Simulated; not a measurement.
# Se4Y4F4, PBE: a self-consistent calculation at fixed positions

Program: an electronic-structure code (development build), plane waves with its own PAW datasets. The cell is strained, with displaced atoms. It was generated, and needn't be a real material.

## Input

Lengths are in Å, energies in eV and positions fractional. Keys for the starting density, mixing and convergence are left out.

```yaml
crystal:
  lattice:
    - [9.874896, -0.061178, 0.002793]
    - [-0.038971, 6.100001, 0.087126]
    - [0.00115, 0.0563, 4.076324]
  atoms:
    - { symbol: Se, position: [0.413717, 0.252911, 0.249103] }
    - { symbol: Se, position: [0.576448, 0.756694, 0.808001] }
    - { symbol: Se, position: [0.908626, 0.267501, 0.284894] }
    - { symbol: Se, position: [0.074878, 0.734293, 0.801974] }
    - { symbol: "Y", position: [0.170888, 0.025836, 0.269773] }
    - { symbol: "Y", position: [0.831238, 0.978506, 0.746264] }
    - { symbol: "Y", position: [0.67284, 0.466722, 0.242988] }
    - { symbol: "Y", position: [0.330119, 0.518639, 0.757157] }
    - { symbol: F, position: [0.471752, 0.102986, 0.717386] }
    - { symbol: F, position: [0.536792, 0.907593, 0.250153] }
    - { symbol: F, position: [0.968125, 0.405091, 0.734015] }
    - { symbol: F, position: [0.027341, 0.578891, 0.195275] }
kpoints:
  mp_grid: { grid: [2, 3, 5], shift: [0.5, 0.0, 0.5] }
magnetization:
  spin_polarized: false
scf:
  occupations: { method: fermi_dirac }
  lower_state_search: "off"
hamiltonian:
  pseudopotentials: { kind: paw }
  xc: pbe
basis:
  ecutwfc: 420
```

## Result

- Free energy: -40505.8255 eV per cell, -3375.4855 eV per atom (its zero depends on the PAW datasets)
- Energy extrapolated to zero smearing: -40505.7784 eV per cell
- Valence electrons: 136
- k-points at the start of the run: 15
- Spin: not polarised

Electrons near each atom are the smooth valence density's integral over a sphere (radii in Å: Se 1.40, Y 1.40, F 0.96). The spheres may overlap, only waves up to 11 Å⁻¹ are summed, and the values aren't ionic charges.

| Atom | Electrons |
|---|---|
| Se 1 | 15.21 |
| Se 2 | 15.18 |
| Se 3 | 15.27 |
| Se 4 | 15.37 |
| Y 5 | 8.84 |
| Y 6 | 8.89 |
| Y 7 | 8.93 |
| Y 8 | 8.90 |
| F 9 | 6.67 |
| F 10 | 6.68 |
| F 11 | 6.70 |
| F 12 | 6.74 |

Long-wave Fourier components of the smooth valence density, as its integral over the cell times exp(-iG·r), in electrons:

| h k l | d, Å | Re | Im |
|---|---|---|---|
| 1 0 0 | 9.874 | -0.03 | 1.15 |
| 0 1 0 | 6.098 | -3.04 | -2.03 |
| 1 -1 0 | 5.218 | -8.64 | 0.07 |
| 1 1 0 | 5.159 | -8.39 | 0.83 |
| 2 0 0 | 4.937 | 34.7 | 2.34 |
| 0 0 1 | 4.075 | 5.74 | -0.93 |
| 2 -1 0 | 3.861 | -46.1 | -4.95 |
| 2 1 0 | 3.814 | 43.1 | 1.46 |
| 1 0 1 | 3.768 | -0.34 | 0.07 |
| 1 0 -1 | 3.766 | -1.42 | -1.97 |
| 0 1 1 | 3.433 | -40.3 | 12.9 |
| 0 1 -1 | 3.345 | 32.8 | 11.7 |
| 3 0 0 | 3.291 | -0.49 | 0.99 |
| 1 -1 -1 | 3.249 | 17.5 | -1.20 |

This state isn't known to be the ground state.
